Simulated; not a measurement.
# Hf2B2Te2, ωPBEh: a self-consistent calculation at fixed positions

Program: an electronic-structure code (development build), plane waves with its own PAW datasets. The cell is a known structure type with other elements put in, at an estimated volume. It was generated, and needn't be a real material.

## Input

Lengths are in Å, energies in eV and positions fractional. Keys for the starting density, mixing and convergence are left out.

```yaml
crystal:
  lattice:
    - [3.549366, 0.0, 0.0]
    - [0.0, 3.549366, 0.0]
    - [0.0, 0.0, 9.410172]
  atoms:
    - { symbol: Hf, position: [0.0, 0.5, 0.217] }
    - { symbol: Hf, position: [0.5, 0.0, 0.783] }
    - { symbol: B, position: [0.0, 0.0, 0.0] }
    - { symbol: B, position: [0.5, 0.5, 0.0] }
    - { symbol: Te, position: [0.0, 0.5, 0.645] }
    - { symbol: Te, position: [0.5, 0.0, 0.355] }
kpoints:
  mp_grid: { grid: [4, 4, 1], shift: [0, 0, 0] }
magnetization:
  spin_polarized: false
scf:
  occupations: { method: fermi_dirac, width: 0.0203 }
hamiltonian:
  pseudopotentials: { kind: paw }
  xc: wpbeh
basis:
  ecutwfc: 420
```

## Result

The hybrid ran on the mesh above. Its free energy and density were then corrected to a 5×5×2 mesh, by adding the change that a PBE run showed between the two meshes.

- Free energy: -45697.8067 eV per cell, -7616.3011 eV per atom (its zero depends on the PAW datasets)
- Valence electrons: 90
- k-points at the start of the run: 6
- Spin: not polarised

Electrons near each atom are the smooth valence density's integral over a sphere (radii in Å: Hf 1.40, B 1.15, Te 1.40). The spheres may overlap, only waves up to 11 Å⁻¹ are summed, and the values aren't ionic charges.

| Atom | Electrons |
|---|---|
| Hf 1 | 23.92 |
| Hf 2 | 23.92 |
| B 3 | 2.29 |
| B 4 | 2.29 |
| Te 5 | 14.37 |
| Te 6 | 14.37 |

Long-wave Fourier components of the smooth valence density, as its integral over the cell times exp(-iG·r), in electrons:

| h k l | d, Å | Re | Im |
|---|---|---|---|
| 0 0 1 | 9.410 | -2.62 | 0.00 |
| 0 0 2 | 4.705 | -41.4 | 0.00 |
| 0 1 1 | 3.321 | 0.00 | 19.8 |
| 0 1 -1 | 3.321 | 0.00 | -19.8 |
| 1 0 1 | 3.321 | 0.00 | -19.8 |
| 1 0 -1 | 3.321 | 0.00 | 19.8 |
| 0 0 3 | 3.137 | -0.36 | 0.00 |
| 0 1 2 | 2.833 | 0.00 | 30.7 |
| 0 1 -2 | 2.833 | 0.00 | -30.7 |
| 1 0 2 | 2.833 | 0.00 | -30.7 |
| 1 0 -2 | 2.833 | 0.00 | 30.7 |
| 1 1 0 | 2.510 | -44.1 | 0.00 |
| 1 -1 0 | 2.510 | -44.1 | 0.00 |
| 1 1 1 | 2.425 | 4.86 | 0.00 |

This state isn't known to be the ground state.
